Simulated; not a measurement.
# Cd2Sn4Se8, a composed functional: a self-consistent calculation at fixed positions

Program: an electronic-structure code (development build), plane waves with its own PAW datasets. The cell is a known structure type with other elements put in, then strained and with its atoms displaced. It was generated, and needn't be a real material.

## Input

Lengths are in Å, energies in eV and positions fractional. Keys for the starting density, mixing and convergence are left out.

```yaml
crystal:
  lattice:
    - [0.129594, 5.712953, 5.490649]
    - [5.952267, 0.124305, 5.495938]
    - [5.726909, 5.492884, 0.349663]
  atoms:
    - { symbol: Cd, position: [0.991877, 0.979136, 0.999501] }
    - { symbol: Cd, position: [0.236355, 0.256481, 0.276338] }
    - { symbol: Sn, position: [0.612121, 0.60672, 0.665689] }
    - { symbol: Sn, position: [0.150493, 0.63654, 0.597213] }
    - { symbol: Sn, position: [0.6321, 0.624154, 0.098919] }
    - { symbol: Sn, position: [0.642149, 0.11991, 0.635129] }
    - { symbol: Se, position: [0.392777, 0.384871, 0.398855] }
    - { symbol: Se, position: [0.456122, 0.845209, 0.854707] }
    - { symbol: Se, position: [0.369065, 0.422768, 0.816249] }
    - { symbol: Se, position: [0.833382, 0.430154, 0.879619] }
    - { symbol: Se, position: [0.854842, 0.390033, 0.383512] }
    - { symbol: Se, position: [0.888142, 0.860165, 0.852103] }
    - { symbol: Se, position: [0.365767, 0.81561, 0.394998] }
    - { symbol: Se, position: [0.842045, 0.881806, 0.380866] }
kpoints:
  mp_grid: { grid: [3, 3, 3], shift: [0.0, 0.0, 0.5] }
magnetization:
  spin_polarized: false
scf:
  occupations: { method: fermi_dirac }
  lower_state_search: "off"
hamiltonian:
  pseudopotentials: { kind: paw }
  xc: { exchange: r2scan, correlation: pbe }
basis:
  ecutwfc: 500
```

## Result

- Free energy: -84508.0838 eV per cell, -6036.2917 eV per atom (its zero depends on the PAW datasets)
- Energy extrapolated to zero smearing: -84507.9828 eV per cell
- Valence electrons: 224
- k-points at the start of the run: 14
- Spin: not polarised

Electrons near each atom are the smooth valence density's integral over a sphere (radii in Å: Cd 1.40, Sn 1.40, Se 1.40). The spheres may overlap, only waves up to 11 Å⁻¹ are summed, and the values aren't ionic charges.

| Atom | Electrons |
|---|---|
| Cd 1 | 18.77 |
| Cd 2 | 18.63 |
| Sn 3 | 12.44 |
| Sn 4 | 12.72 |
| Sn 5 | 12.56 |
| Sn 6 | 12.34 |
| Se 7 | 15.25 |
| Se 8 | 15.47 |
| Se 9 | 15.39 |
| Se 10 | 15.36 |
| Se 11 | 15.23 |
| Se 12 | 15.31 |
| Se 13 | 15.55 |
| Se 14 | 15.23 |

Long-wave Fourier components of the smooth valence density, as its integral over the cell times exp(-iG·r), in electrons:

| h k l | d, Å | Re | Im |
|---|---|---|---|
| 1 1 1 | 6.631 | -8.15 | -6.10 |
| 1 0 0 | 6.423 | -7.90 | 10.5 |
| 0 1 0 | 6.415 | -14.1 | 15.7 |
| 0 0 1 | 6.080 | -9.62 | 10.6 |
| 0 1 1 | 5.765 | -6.37 | 5.82 |
| 1 0 1 | 5.532 | -1.22 | 3.99 |
| 1 1 0 | 5.302 | 9.23 | 3.46 |
| 1 2 1 | 4.035 | 35.4 | -0.74 |
| 1 -1 0 | 4.032 | 36.1 | 8.72 |
| 2 1 1 | 3.957 | 33.1 | 27.1 |
| 1 1 2 | 3.952 | 33.8 | -8.36 |
| 1 0 -1 | 3.782 | 32.8 | 22.1 |
| 0 1 -1 | 3.711 | 33.9 | 11.9 |
| 1 2 2 | 3.504 | 15.5 | -19.1 |

This state isn't known to be the ground state.
